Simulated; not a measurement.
# Ba2Re2O6, r2SCAN: a self-consistent calculation at fixed positions

Program: an electronic-structure code (development build), plane waves with its own PAW datasets. The cell is a known structure type with other elements put in, then strained and with its atoms displaced. It was generated, and needn't be a real material.

## Input

Lengths are in Å, energies in eV and positions fractional. Keys for the starting density, mixing and convergence are left out.

```yaml
crystal:
  lattice:
    - [0.001139, 4.080348, 4.083533]
    - [4.088061, 0.002953, 4.081719]
    - [4.09477, 4.085242, -0.003755]
  atoms:
    - { symbol: Ba, position: [0.269202, 0.233764, 0.261434] }
    - { symbol: Ba, position: [0.761529, 0.761152, 0.744332] }
    - { symbol: Re, position: [0.504684, 0.493442, 0.510167] }
    - { symbol: O, position: [0.728318, 0.263253, 0.241113] }
    - { symbol: O, position: [0.249717, 0.739627, 0.22908] }
    - { symbol: O, position: [0.241971, 0.751033, 0.758724] }
    - { symbol: O, position: [0.753038, 0.259351, 0.747999] }
    - { symbol: O, position: [0.27524, 0.235998, 0.752175] }
    - { symbol: O, position: [0.750773, 0.750306, 0.257487] }
    - { symbol: Re, position: [0.986628, 0.99955, 0.993387] }
kpoints:
  mp_grid: { grid: [4, 4, 4], shift: [0.0, 0.5, 0.5] }
magnetization:
  spin_polarized: false
scf:
  occupations: { method: fermi_dirac }
  lower_state_search: "off"
hamiltonian:
  pseudopotentials: { kind: paw }
  xc: r2scan
basis:
  ecutwfc: 500
```

## Result

- Free energy: -37108.0787 eV per cell, -3710.8079 eV per atom (its zero depends on the PAW datasets)
- Energy extrapolated to zero smearing: -37107.9921 eV per cell
- Valence electrons: 86
- k-points at the start of the run: 32
- Spin: not polarised

Electrons near each atom are the smooth valence density's integral over a sphere (radii in Å: Ba 1.40, Re 1.40, O 0.95). The spheres may overlap, only waves up to 11 Å⁻¹ are summed, and the values aren't ionic charges.

| Atom | Electrons |
|---|---|
| Ba 1 | 7.41 |
| Ba 2 | 7.40 |
| Re 3 | 13.91 |
| O 4 | 5.73 |
| O 5 | 5.71 |
| O 6 | 5.76 |
| O 7 | 5.79 |
| O 8 | 5.74 |
| O 9 | 5.76 |
| Re 10 | 14.03 |

Long-wave Fourier components of the smooth valence density, as its integral over the cell times exp(-iG·r), in electrons:

| h k l | d, Å | Re | Im |
|---|---|---|---|
| 0 0 1 | 4.723 | 0.41 | 1.20 |
| 1 1 1 | 4.718 | 1.70 | 2.10 |
| 1 0 0 | 4.716 | -1.53 | 1.28 |
| 0 1 0 | 4.713 | 0.46 | -0.36 |
| 0 1 1 | 4.091 | 20.4 | 1.63 |
| 1 1 0 | 4.085 | 20.5 | 2.75 |
| 1 0 1 | 4.081 | 20.4 | 0.72 |
| 1 0 -1 | 2.892 | 13.2 | -0.97 |
| 1 1 2 | 2.892 | 13.2 | -2.85 |
| 1 2 1 | 2.888 | 12.8 | 1.23 |
| 0 1 -1 | 2.888 | 13.0 | 0.30 |
| 1 -1 0 | 2.886 | 13.0 | -2.82 |
| 2 1 1 | 2.886 | 12.9 | 1.84 |
| 0 1 2 | 2.468 | 0.26 | 1.38 |

This state isn't known to be the ground state.
